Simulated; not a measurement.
# Zn16Se15N, r2SCAN: a self-consistent calculation at fixed positions

Program: an electronic-structure code (development build), plane waves with its own PAW datasets. The cell is a crystal's, with a point defect. It was generated, and needn't be a real material.

## Input

Lengths are in Å, energies in eV and positions fractional. Keys for the starting density, mixing and convergence are left out.

```yaml
crystal:
  lattice:
    - [-5.68596562, 5.68596562, 5.68596562]
    - [5.68596562, -5.68596562, 5.68596562]
    - [5.68596562, 5.68596562, -5.68596562]
  atoms:
    - { symbol: Zn, position: [0.0, 0.0, 0.006582785] }
    - { symbol: Zn, position: [0.0, 0.256582785, 0.75] }
    - { symbol: Zn, position: [0.0, 0.5, 0.5] }
    - { symbol: Zn, position: [0.0, 0.75, 0.25] }
    - { symbol: Zn, position: [0.256582785, 0.0, 0.75] }
    - { symbol: Zn, position: [0.25, 0.25, 0.5] }
    - { symbol: Zn, position: [0.25, 0.5, 0.25] }
    - { symbol: Zn, position: [0.25, 0.75, 0.0] }
    - { symbol: Zn, position: [0.5, 0.0, 0.5] }
    - { symbol: Zn, position: [0.5, 0.25, 0.25] }
    - { symbol: Zn, position: [0.5, 0.5, 0.0] }
    - { symbol: Zn, position: [0.5, 0.75, 0.75] }
    - { symbol: Zn, position: [0.75, 0.0, 0.25] }
    - { symbol: Zn, position: [0.75, 0.25, 0.0] }
    - { symbol: Zn, position: [0.75, 0.5, 0.75] }
    - { symbol: Zn, position: [0.743417215, 0.743417215, 0.493417215] }
    - { symbol: Se, position: [0.25, 0.25, 0.25] }
    - { symbol: Se, position: [0.25, 0.5, 0.0] }
    - { symbol: Se, position: [0.25, 0.75, 0.75] }
    - { symbol: Se, position: [0.25, 0.0, 0.5] }
    - { symbol: Se, position: [0.5, 0.25, 0.0] }
    - { symbol: Se, position: [0.5, 0.5, 0.75] }
    - { symbol: Se, position: [0.5, 0.75, 0.5] }
    - { symbol: Se, position: [0.5, 0.0, 0.25] }
    - { symbol: Se, position: [0.75, 0.25, 0.75] }
    - { symbol: Se, position: [0.75, 0.5, 0.5] }
    - { symbol: Se, position: [0.75, 0.75, 0.25] }
    - { symbol: Se, position: [0.75, 0.0, 0.0] }
    - { symbol: Se, position: [0.0, 0.25, 0.5] }
    - { symbol: Se, position: [0.0, 0.5, 0.25] }
    - { symbol: Se, position: [0.0, 0.75, 0.0] }
    - { symbol: "N", position: [0.0, 0.0, 0.75], spin: 1.0 }
kpoints:
  mp_grid: { grid: [3, 3, 3], shift: [0.5, 0.5, 0.5] }
magnetization:
  spin_polarized: true
scf:
  occupations: { method: fermi_dirac, width: 0.0133 }
hamiltonian:
  pseudopotentials: { kind: paw }
  xc: r2scan
basis:
  ecutwfc: 500
```

## Result

- Free energy: -135788.7440 eV per cell, -4243.3983 eV per atom (its zero depends on the PAW datasets)
- Energy extrapolated to zero smearing: -135788.7440 eV per cell
- Valence electrons: 437
- k-points at the start of the run: 14 (the crystal's symmetry wasn't imposed)
- Spin: collinear

Electrons near each atom are the smooth valence density's integral over a sphere (radii in Å: Zn 1.40, Se 1.40, N 1.02). The spheres may overlap, only waves up to 11 Å⁻¹ are summed, and the values aren't ionic charges. The spin moments are the program's own, from other spheres that don't overlap.

| Atom | Electrons | Spin moment, μB |
|---|---|---|
| Zn 1 | 11.17 | 0.00 |
| Zn 2 | 11.17 | 0.00 |
| Zn 3 | 11.30 | 0.00 |
| Zn 4 | 11.30 | 0.00 |
| Zn 5 | 11.17 | 0.00 |
| Zn 6 | 11.31 | 0.00 |
| Zn 7 | 11.30 | 0.00 |
| Zn 8 | 11.30 | 0.00 |
| Zn 9 | 11.30 | 0.00 |
| Zn 10 | 11.30 | 0.00 |
| Zn 11 | 11.31 | 0.00 |
| Zn 12 | 11.31 | 0.00 |
| Zn 13 | 11.30 | 0.00 |
| Zn 14 | 11.30 | 0.00 |
| Zn 15 | 11.31 | 0.00 |
| Zn 16 | 11.17 | 0.00 |
| Se 17 | 15.20 | 0.00 |
| Se 18 | 15.20 | 0.01 |
| Se 19 | 15.20 | 0.00 |
| Se 20 | 15.20 | 0.01 |
| Se 21 | 15.20 | 0.01 |
| Se 22 | 15.19 | 0.00 |
| Se 23 | 15.20 | 0.01 |
| Se 24 | 15.19 | 0.00 |
| Se 25 | 15.20 | 0.00 |
| Se 26 | 15.20 | 0.01 |
| Se 27 | 15.20 | 0.00 |
| Se 28 | 15.20 | 0.01 |
| Se 29 | 15.20 | 0.01 |
| Se 30 | 15.19 | 0.00 |
| Se 31 | 15.20 | 0.01 |
| N 32 | 4.34 | 0.78 |

Long-wave Fourier components of the smooth valence density, as its integral over the cell times exp(-iG·r), in electrons:

| h k l | d, Å | Re | Im |
|---|---|---|---|
| 0 0 1 | 8.041 | 0.00 | -11.1 |
| 0 1 0 | 8.041 | -11.1 | 0.00 |
| 0 1 -1 | 8.041 | 0.00 | 11.1 |
| 1 0 0 | 8.041 | -11.1 | 0.00 |
| 1 0 -1 | 8.041 | 0.00 | 11.1 |
| 1 -1 0 | 8.041 | -11.1 | 0.00 |
| 1 1 -1 | 5.686 | 0.00 | 11.2 |
| 1 -1 1 | 5.686 | 0.00 | -11.4 |
| 1 -1 -1 | 5.686 | 0.00 | 11.4 |
| 0 2 -1 | 4.643 | 0.79 | 9.79 |
| 1 1 0 | 4.643 | -9.79 | -0.79 |
| 1 1 -2 | 4.643 | 9.80 | 0.79 |
| 2 0 -1 | 4.643 | 0.79 | 9.79 |
| 0 1 1 | 4.643 | 0.79 | -9.88 |

This state isn't known to be the ground state.
